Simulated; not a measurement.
# S4CdAl2, r2SCAN: a self-consistent calculation at fixed positions

Program: an electronic-structure code (development build), plane waves with its own PAW datasets. The cell is strained, with displaced atoms. It was generated, and needn't be a real material.

## Input

Lengths are in Å, energies in eV and positions fractional. Keys for the starting density, mixing and convergence are left out.

```yaml
crystal:
  lattice:
    - [0.139417, 5.604667, 0.073775]
    - [5.836134, 0.139417, -0.070596]
    - [3.053246, 2.803623, -5.132555]
  atoms:
    - { symbol: S, position: [0.375248, 0.36498, 0.744243] }
    - { symbol: S, position: [0.617718, 0.106901, 0.264926] }
    - { symbol: S, position: [0.88847, 0.883327, 0.742153] }
    - { symbol: S, position: [0.11662, 0.623745, 0.260514] }
    - { symbol: Cd, position: [0.501483, 0.506806, 0.994884] }
    - { symbol: Al, position: [0.751217, 0.25247, 0.501307] }
    - { symbol: Al, position: [0.99745, 0.993357, 0.995596] }
kpoints:
  mp_grid: { grid: [4, 4, 4], shift: [0.0, 0.5, 0.5] }
magnetization:
  spin_polarized: false
scf:
  occupations: { method: gaussian, width: 0.2271 }
  lower_state_search: "off"
hamiltonian:
  pseudopotentials: { kind: paw }
  xc: r2scan
total_charge: -2
basis:
  ecutwfc: 500
```

## Result

- Free energy: -12964.2121 eV per cell, -1852.0303 eV per atom (its zero depends on the PAW datasets)
- Energy extrapolated to zero smearing: -12964.1577 eV per cell
- Valence electrons: 52
- k-points at the start of the run: 32
- Spin: not polarised

Electrons near each atom are the smooth valence density's integral over a sphere (radii in Å: S 1.32, Cd 1.40, Al 1.40). The spheres may overlap, only waves up to 11 Å⁻¹ are summed, and the values aren't ionic charges.

| Atom | Electrons |
|---|---|
| S 1 | 5.49 |
| S 2 | 5.48 |
| S 3 | 5.53 |
| S 4 | 5.53 |
| Cd 5 | 19.03 |
| Al 6 | 2.27 |
| Al 7 | 2.29 |

Long-wave Fourier components of the smooth valence density, as its integral over the cell times exp(-iG·r), in electrons:

| h k l | d, Å | Re | Im |
|---|---|---|---|
| 0 0 1 | 5.131 | 16.0 | 0.68 |
| 0 1 1 | 5.126 | -14.9 | 1.94 |
| 0 1 0 | 5.013 | -14.7 | -0.76 |
| 1 0 0 | 4.972 | -15.2 | 1.46 |
| 1 0 1 | 4.859 | -15.0 | -1.65 |
| 1 1 1 | 4.141 | 16.0 | 0.01 |
| 1 -1 0 | 3.942 | 15.6 | 0.20 |
| 1 1 0 | 3.226 | 14.9 | 11.1 |
| 1 1 2 | 3.220 | 15.3 | -11.6 |
| 1 -1 -1 | 3.183 | 15.0 | -11.7 |
| 1 -1 1 | 3.072 | 15.1 | 12.1 |
| 0 1 2 | 2.984 | -13.3 | -0.50 |
| 1 0 -1 | 2.955 | -13.1 | 0.04 |
| 0 1 -1 | 2.918 | -13.3 | 1.19 |

This state isn't known to be the ground state.
